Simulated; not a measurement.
# LuNaSe2, PBE0: a self-consistent calculation at fixed positions

Program: an electronic-structure code (development build), plane waves with its own PAW datasets. The cell is a known structure type with other elements put in, then strained and with its atoms displaced. It was generated, and needn't be a real material.

## Input

Lengths are in Å, energies in eV and positions fractional. Keys for the starting density, mixing and convergence are left out.

```yaml
crystal:
  lattice:
    - [3.689138, 0.023043, 0.055617]
    - [-1.824613, 3.400181, -0.09976]
    - [-1.735241, 0.972334, 6.98721]
  atoms:
    - { symbol: Lu, position: [0.483874, 0.489702, 0.499883] }
    - { symbol: Na, position: [0.054634, 0.000576, 0.990412] }
    - { symbol: Se, position: [0.195307, 0.733204, 0.699238] }
    - { symbol: Se, position: [0.750911, 0.209053, 0.309707] }
kpoints:
  mp_grid: { grid: [4, 3, 2], shift: [0, 0, 0] }
magnetization:
  spin_polarized: false
scf:
  occupations: { method: fermi_dirac }
hamiltonian:
  pseudopotentials: { kind: paw }
  xc: pbe0
basis:
  ecutwfc: 420
```

## Result

The hybrid ran on the mesh above. Its free energy and density were then corrected to a 6×5×3 mesh, by adding the change that a PBE run showed between the two meshes.

- Free energy: -27163.4942 eV per cell, -6790.8735 eV per atom (its zero depends on the PAW datasets)
- Valence electrons: 66
- k-points at the start of the run: 14
- Spin: not polarised

Electrons near each atom are the smooth valence density's integral over a sphere (radii in Å: Lu 1.40, Na 1.40, Se 1.40). The spheres may overlap, only waves up to 11 Å⁻¹ are summed, and the values aren't ionic charges.

| Atom | Electrons |
|---|---|
| Lu 1 | 23.26 |
| Na 2 | 8.24 |
| Se 3 | 15.41 |
| Se 4 | 15.41 |

Long-wave Fourier components of the smooth valence density, as its integral over the cell times exp(-iG·r), in electrons:

| h k l | d, Å | Re | Im |
|---|---|---|---|
| 0 0 1 | 7.032 | -24.8 | 0.77 |
| 0 0 2 | 3.516 | 7.12 | 1.93 |
| 0 1 0 | 3.389 | -9.60 | -0.89 |
| 1 0 0 | 3.226 | -7.41 | -3.45 |
| 0 1 1 | 3.204 | 2.81 | -1.83 |
| 1 -1 -1 | 3.167 | -9.24 | -3.26 |
| 1 -1 0 | 3.126 | 2.13 | -1.35 |
| 1 0 -1 | 3.111 | 1.97 | -5.25 |
| 0 1 -1 | 2.921 | 42.8 | 4.77 |
| 1 0 1 | 2.781 | 40.4 | 2.40 |
| 1 -1 -2 | 2.696 | 40.1 | -1.45 |
| 1 -1 1 | 2.623 | 1.42 | -2.79 |
| 0 1 2 | 2.597 | 1.92 | 1.13 |
| 1 0 -2 | 2.573 | -0.47 | -2.17 |

This state isn't known to be the ground state.
